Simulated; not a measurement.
# BaF8B2, r2SCAN: a self-consistent calculation at fixed positions

Program: an electronic-structure code (development build), plane waves with its own PAW datasets. The cell is disordered. It was generated, and needn't be a real material.

## Input

Lengths are in Å, energies in eV and positions fractional. Keys for the starting density, mixing and convergence are left out.

```yaml
crystal:
  lattice:
    - [6.144619, -0.538906, -0.456738]
    - [0.27665, 5.193175, -0.27124]
    - [0.228585, 0.102387, 4.425289]
  atoms:
    - { symbol: Ba, position: [0.244661, 0.526981, 0.633816] }
    - { symbol: F, position: [0.984615, 0.955232, 0.900488] }
    - { symbol: F, position: [0.702756, 0.890624, 0.759382] }
    - { symbol: F, position: [0.94297, 0.973859, 0.482676] }
    - { symbol: F, position: [0.994417, 0.267095, 0.115154] }
    - { symbol: F, position: [0.48133, 0.03386, 0.535118] }
    - { symbol: F, position: [0.65152, 0.247209, 0.801719] }
    - { symbol: F, position: [0.722297, 0.138888, 0.189549] }
    - { symbol: F, position: [0.875318, 0.691266, 0.224933] }
    - { symbol: B, position: [0.238509, 0.016586, 0.205629] }
    - { symbol: B, position: [0.548631, 0.800343, 0.152388] }
kpoints:
  mp_grid: { grid: [3, 4, 4], shift: [0.5, 0.0, 0.0] }
magnetization:
  spin_polarized: false
scf:
  occupations: { method: fermi_dirac }
  lower_state_search: "off"
hamiltonian:
  pseudopotentials: { kind: paw }
  xc: r2scan
total_charge: 2
basis:
  ecutwfc: 500
```

## Result

- Free energy: -12738.3071 eV per cell, -1158.0279 eV per atom (its zero depends on the PAW datasets)
- Energy extrapolated to zero smearing: -12738.1415 eV per cell
- Valence electrons: 70
- k-points at the start of the run: 26
- Spin: not polarised

Electrons near each atom are the smooth valence density's integral over a sphere (radii in Å: Ba 1.40, F 0.96, B 1.15). The spheres may overlap, only waves up to 11 Å⁻¹ are summed, and the values aren't ionic charges.

| Atom | Electrons |
|---|---|
| Ba 1 | 7.18 |
| F 2 | 6.47 |
| F 3 | 6.49 |
| F 4 | 6.43 |
| F 5 | 6.50 |
| F 6 | 6.53 |
| F 7 | 6.40 |
| F 8 | 6.44 |
| F 9 | 6.44 |
| B 10 | 1.77 |
| B 11 | 1.77 |

Long-wave Fourier components of the smooth valence density, as its integral over the cell times exp(-iG·r), in electrons:

| h k l | d, Å | Re | Im |
|---|---|---|---|
| 1 0 0 | 6.180 | 8.86 | 16.5 |
| 0 1 0 | 5.203 | 20.9 | -3.40 |
| 0 0 1 | 4.429 | 0.75 | 1.61 |
| 1 -1 0 | 4.043 | -1.20 | 8.67 |
| 1 1 0 | 3.921 | 2.24 | 15.6 |
| 1 0 -1 | 3.644 | 5.65 | 16.0 |
| 1 0 1 | 3.558 | 9.34 | -2.65 |
| 0 1 -1 | 3.419 | -1.33 | -7.51 |
| 0 1 1 | 3.329 | -3.46 | -1.97 |
| 2 0 0 | 3.090 | 5.12 | 0.88 |
| 1 -1 1 | 2.993 | -1.16 | 2.97 |
| 1 1 -1 | 2.990 | 13.9 | -9.09 |
| 1 -1 -1 | 2.979 | 3.65 | 0.11 |
| 1 1 1 | 2.884 | -3.02 | -1.73 |

This state isn't known to be the ground state.
